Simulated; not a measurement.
# Fe2F4, a composed functional +U: a self-consistent calculation at fixed positions

Program: an electronic-structure code (development build), plane waves with its own PAW datasets. The cell matches entry 9009074 of the Crystallography Open Database, at 0.986 times its volume per atom.

## Input

Lengths are in Å, energies in eV and positions fractional. Keys for the starting density, mixing and convergence are left out.

```yaml
crystal:
  lattice:
    - [4.675264, 0.0, 0.0]
    - [0.0, 4.675264, 0.0]
    - [0.0, 0.0, 3.294067]
  atoms:
    - { symbol: Fe, position: [0.0, 0.0, 0.0], spin: 4.0 }
    - { symbol: Fe, position: [0.5, 0.5, 0.5], spin: -4.0 }
    - { symbol: F, position: [0.3, 0.3, 0.0], spin: 0.0 }
    - { symbol: F, position: [0.2, 0.8, 0.5], spin: 0.0 }
    - { symbol: F, position: [0.7, 0.7, 0.0], spin: 0.0 }
    - { symbol: F, position: [0.8, 0.2, 0.5], spin: 0.0 }
kpoints:
  mp_grid: { grid: [4, 4, 6], shift: [0.5, 0.5, 0.5] }
magnetization:
  spin_polarized: true
scf:
  occupations: { method: fermi_dirac }
hamiltonian:
  pseudopotentials: { kind: paw }
  xc: { exchange: rpbe, correlation: lyp }
  hubbard:
    projectors: all-electron-ortho-atomic
    sites: [{ species: Fe, l: d, u_eff: 1.78 }]
basis:
  ecutwfc: 420
```

## Result

- Free energy: -12218.0971 eV per cell, -2036.3495 eV per atom (its zero depends on the PAW datasets)
- Energy extrapolated to zero smearing: -12218.0971 eV per cell
- Valence electrons: 60
- k-points at the start of the run: 18
- Spin: collinear
- Total spin moment of the cell: about 0.0 μB

Electrons near each atom are the smooth valence density's integral over a sphere (radii in Å: Fe 1.40, F 0.96). The spheres may overlap, only waves up to 11 Å⁻¹ are summed, and the values aren't ionic charges. The spin moments are the program's own, from other spheres that don't overlap.

| Atom | Electrons | Spin moment, μB |
|---|---|---|
| Fe 1 | 15.41 | 3.36 |
| Fe 2 | 15.41 | -3.36 |
| F 3 | 6.76 | -0.01 |
| F 4 | 6.76 | 0.01 |
| F 5 | 6.76 | -0.01 |
| F 6 | 6.76 | 0.01 |

Long-wave Fourier components of the smooth valence density, as its integral over the cell times exp(-iG·r), in electrons:

| h k l | d, Å | Re | Im |
|---|---|---|---|
| 1 1 0 | 3.306 | 25.9 | 0.00 |
| 1 -1 0 | 3.306 | 25.9 | 0.00 |
| 0 1 1 | 2.693 | 14.9 | 0.00 |
| 0 1 -1 | 2.693 | 14.9 | 0.00 |
| 1 0 1 | 2.693 | 14.9 | 0.00 |
| 1 0 -1 | 2.693 | 14.9 | 0.00 |
| 0 2 0 | 2.338 | 4.37 | 0.00 |
| 2 0 0 | 2.338 | 4.37 | 0.00 |
| 1 1 1 | 2.333 | -16.7 | 0.00 |
| 1 1 -1 | 2.333 | -16.7 | 0.00 |
| 1 -1 1 | 2.333 | 16.7 | 0.00 |
| 1 -1 -1 | 2.333 | 16.7 | 0.00 |
| 1 2 0 | 2.091 | 9.61 | 0.00 |
| 1 -2 0 | 2.091 | -9.61 | 0.00 |

This state isn't known to be the ground state.
